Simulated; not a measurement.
# Tl8Rh2, a composed functional: a self-consistent calculation at fixed positions

Program: an electronic-structure code (development build), plane waves with its own PAW datasets. The cell is a known structure type with other elements put in, at an estimated volume. It was generated, and needn't be a real material.

## Input

Lengths are in Å, energies in eV and positions fractional. Keys for the starting density, mixing and convergence are left out.

```yaml
crystal:
  lattice:
    - [0.0, 5.004291, 0.0]
    - [5.802023, -2.502146, 0.0]
    - [-1.545326, 2.502146, -8.727518]
  atoms:
    - { symbol: Tl, position: [0.40451, 0.25814, 0.44912] }
    - { symbol: Tl, position: [0.59549, 0.74186, 0.55088] }
    - { symbol: Tl, position: [0.15147, 0.26137, 0.95843] }
    - { symbol: Tl, position: [0.84853, 0.73863, 0.04157] }
    - { symbol: Tl, position: [0.12513, 0.92911, 0.67885] }
    - { symbol: Tl, position: [0.87487, 0.07089, 0.32115] }
    - { symbol: Tl, position: [0.55169, 0.21847, 0.11509] }
    - { symbol: Tl, position: [0.44831, 0.78153, 0.88491] }
    - { symbol: Rh, position: [0.18161, 0.65051, 0.28729] }
    - { symbol: Rh, position: [0.81839, 0.34949, 0.71271] }
kpoints:
  mp_grid: { grid: [3, 2, 1], shift: [0, 0, 0] }
magnetization:
  spin_polarized: false
scf:
  occupations: { method: fermi_dirac }
hamiltonian:
  pseudopotentials: { kind: paw }
  xc: { exchange: pbesol, correlation: pbesol, exx: { coeff: 0.281 } }
basis:
  ecutwfc: 420
```

## Result

The hybrid ran on the mesh above. Its free energy and density were then corrected to a 4×3×2 mesh, by adding the change that a PBEsol run showed between the two meshes.

- Free energy: -103455.0085 eV per cell, -10345.5009 eV per atom (its zero depends on the PAW datasets)
- Valence electrons: 138
- k-points at the start of the run: 4
- Spin: not polarised

Electrons near each atom are the smooth valence density's integral over a sphere (radii in Å: Tl 1.40, Rh 1.40). The spheres may overlap, only waves up to 11 Å⁻¹ are summed, and the values aren't ionic charges.

| Atom | Electrons |
|---|---|
| Tl 1 | 11.36 |
| Tl 2 | 11.36 |
| Tl 3 | 11.33 |
| Tl 4 | 11.33 |
| Tl 5 | 11.34 |
| Tl 6 | 11.34 |
| Tl 7 | 11.36 |
| Tl 8 | 11.36 |
| Rh 9 | 15.86 |
| Rh 10 | 15.86 |

Long-wave Fourier components of the smooth valence density, as its integral over the cell times exp(-iG·r), in electrons:

| h k l | d, Å | Re | Im |
|---|---|---|---|
| 0 0 1 | 8.727 | 0.50 | 0.00 |
| 0 1 0 | 5.713 | 3.31 | 0.00 |
| 0 1 -1 | 5.215 | -1.95 | 0.00 |
| 1 0 0 | 4.512 | 2.23 | 0.00 |
| 1 -1 1 | 4.512 | 2.24 | 0.00 |
| 0 1 1 | 4.439 | -0.26 | 0.00 |
| 0 0 2 | 4.364 | -2.44 | 0.00 |
| 1 0 1 | 4.359 | -4.04 | 0.00 |
| 1 -1 0 | 4.359 | -4.06 | 0.00 |
| 0 1 -2 | 3.802 | 3.79 | 0.00 |
| 1 0 -1 | 3.730 | 10.5 | 0.00 |
| 1 -1 2 | 3.730 | 10.5 | 0.00 |
| 1 0 2 | 3.484 | -2.45 | 0.00 |
| 1 -1 -1 | 3.484 | -2.43 | 0.00 |

This state isn't known to be the ground state.
